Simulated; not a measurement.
# Cs2Ni2Br6, PBE: a self-consistent calculation at fixed positions

Program: an electronic-structure code (development build), plane waves with its own PAW datasets. The cell is strained, with displaced atoms. It was generated, and needn't be a real material.

## Input

Lengths are in Å, energies in eV and positions fractional. Keys for the starting density, mixing and convergence are left out.

```yaml
crystal:
  lattice:
    - [7.269499, -0.025908, 0.051774]
    - [-3.657186, 6.250018, -0.035054]
    - [0.043212, -0.008834, 5.941033]
  atoms:
    - { symbol: Cs, position: [0.332227, 0.66441, 0.754552] }
    - { symbol: Cs, position: [0.672554, 0.329532, 0.247882] }
    - { symbol: Ni, position: [0.995775, 0.999606, 0.00586] }
    - { symbol: Ni, position: [0.989153, 0.99565, 0.506579] }
    - { symbol: Br, position: [0.152404, 0.313301, 0.247507] }
    - { symbol: Br, position: [0.847814, 0.154804, 0.737796] }
    - { symbol: Br, position: [0.684935, 0.839911, 0.252362] }
    - { symbol: Br, position: [0.840611, 0.683912, 0.754032] }
    - { symbol: Br, position: [0.147184, 0.826564, 0.240739] }
    - { symbol: Br, position: [0.318549, 0.169015, 0.740247] }
kpoints:
  mp_grid: { grid: [3, 3, 3], shift: [0.0, 0.5, 0.5] }
magnetization:
  spin_polarized: false
scf:
  occupations: { method: fermi_dirac }
  lower_state_search: "off"
hamiltonian:
  pseudopotentials: { kind: paw }
  xc: pbe
basis:
  ecutwfc: 420
```

## Result

- Free energy: -39728.3160 eV per cell, -3972.8316 eV per atom (its zero depends on the PAW datasets)
- Energy extrapolated to zero smearing: -39728.1364 eV per cell
- Valence electrons: 96
- k-points at the start of the run: 14
- Spin: not polarised

Electrons near each atom are the smooth valence density's integral over a sphere (radii in Å: Cs 1.40, Ni 1.38, Br 1.40). The spheres may overlap, only waves up to 11 Å⁻¹ are summed, and the values aren't ionic charges.

| Atom | Electrons |
|---|---|
| Cs 1 | 6.72 |
| Cs 2 | 6.72 |
| Ni 3 | 17.58 |
| Ni 4 | 17.64 |
| Br 5 | 6.16 |
| Br 6 | 6.19 |
| Br 7 | 6.17 |
| Br 8 | 6.16 |
| Br 9 | 6.14 |
| Br 10 | 6.13 |

Long-wave Fourier components of the smooth valence density, as the integral over the cell of the density times exp(-iG·r), in electrons:

| h k l | d, Å | Re | Im |
|---|---|---|---|
| 1 -1 0 | 6.300 | 34.6 | 1.69 |
| 1 0 0 | 6.261 | 35.3 | 1.94 |
| 0 1 0 | 6.237 | 33.8 | 0.51 |
| 0 0 1 | 5.941 | -0.02 | 0.05 |
| 1 -1 1 | 4.352 | -2.13 | 0.35 |
| 1 0 1 | 4.333 | 2.43 | -1.44 |
| 0 1 -1 | 4.308 | 1.14 | 0.38 |
| 0 1 1 | 4.295 | -1.98 | 0.50 |
| 1 -1 -1 | 4.292 | 1.72 | -1.58 |
| 1 0 -1 | 4.286 | -2.11 | -0.53 |
| 2 -1 0 | 3.634 | 29.9 | 2.37 |
| 1 -2 0 | 3.620 | 29.8 | 1.16 |
| 1 1 0 | 3.598 | 29.6 | 2.48 |
| 2 -2 0 | 3.150 | 15.7 | 2.26 |

This state isn't known to be the ground state. Spin polarisation was switched off, and a magnetic state may lie much lower.
